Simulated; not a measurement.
# C5H8, r2SCAN: a self-consistent calculation at fixed positions

Program: an electronic-structure code (development build), plane waves with its own PAW datasets. The system is an isolated atom, molecule or cluster in a periodic box.

## Input

Lengths are in Å, energies in eV and positions fractional. Keys for the starting density, mixing and convergence are left out.

```yaml
crystal:
  lattice:
    - [11.4423, 0.0, 0.0]
    - [0.0, 10.672338, 0.0]
    - [0.0, 0.0, 14.314896]
  atoms:
    - { symbol: C, position: [0.549921088, 0.524761393, 0.662094585] }
    - { symbol: C, position: [0.548328761, 0.534849011, 0.569353853] }
    - { symbol: C, position: [0.436537427, 0.496853896, 0.515759004] }
    - { symbol: C, position: [0.458612419, 0.526863732, 0.416896926] }
    - { symbol: C, position: [0.532040095, 0.461105949, 0.364148523] }
    - { symbol: H, position: [0.473431638, 0.504537986, 0.703166783] }
    - { symbol: H, position: [0.628646644, 0.543158401, 0.700185199] }
    - { symbol: H, position: [0.625557256, 0.548499634, 0.531561562] }
    - { symbol: H, position: [0.371353356, 0.562765102, 0.541682425] }
    - { symbol: H, position: [0.416904057, 0.405927418, 0.52846921] }
    - { symbol: H, position: [0.406443444, 0.601855122, 0.380524668] }
    - { symbol: H, position: [0.58526386, 0.398144878, 0.391408735] }
    - { symbol: H, position: [0.550252639, 0.486255433, 0.296833217] }
kpoints:
  mp_grid: { grid: [1, 1, 1], shift: [0.0, 0.0, 0.0] }
magnetization:
  spin_polarized: false
scf:
  occupations: { method: fermi_dirac }
  lower_state_search: "off"
hamiltonian:
  pseudopotentials: { kind: paw }
  xc: r2scan
basis:
  ecutwfc: 500
```

## Result

- Free energy: -1384.8699 eV per cell, -106.5285 eV per atom (its zero depends on the PAW datasets)
- Energy extrapolated to zero smearing: -1384.8699 eV per cell
- Valence electrons: 28
- k-points at the start of the run: 1
- Spin: not polarised

Electrons near each atom are the smooth valence density's integral over a sphere (radii in Å: C 1.06, H 0.66). The spheres may overlap, only waves up to 11 Å⁻¹ are summed, and the values aren't ionic charges.

| Atom | Electrons |
|---|---|
| C 1 | 4.62 |
| C 2 | 4.63 |
| C 3 | 4.80 |
| C 4 | 4.65 |
| C 5 | 4.79 |
| H 6 | 0.89 |
| H 7 | 0.90 |
| H 8 | 0.93 |
| H 9 | 0.88 |
| H 10 | 0.98 |
| H 11 | 0.84 |
| H 12 | 1.02 |
| H 13 | 0.97 |

Long-wave Fourier components of the smooth valence density, as its integral over the cell times exp(-iG·r), in electrons:

| h k l | d, Å | Re | Im |
|---|---|---|---|
| 0 0 1 | 14.315 | -20.7 | 0.72 |
| 1 0 0 | 11.442 | -24.8 | 0.95 |
| 0 1 0 | 10.672 | -25.8 | 1.38 |
| 1 0 1 | 8.938 | 16.8 | -0.01 |
| 1 0 -1 | 8.938 | 19.6 | 0.73 |
| 0 1 1 | 8.556 | 17.4 | -1.93 |
| 0 1 -1 | 8.556 | 20.6 | -0.21 |
| 1 1 0 | 7.804 | 23.0 | -2.00 |
| 1 -1 0 | 7.804 | 22.8 | 0.15 |
| 0 0 2 | 7.157 | 6.03 | 0.14 |
| 1 1 1 | 6.852 | -14.2 | 0.05 |
| 1 1 -1 | 6.852 | -19.7 | 1.02 |
| 1 -1 1 | 6.852 | -16.8 | 0.33 |
| 1 -1 -1 | 6.852 | -16.7 | -2.65 |

This state isn't known to be the ground state.
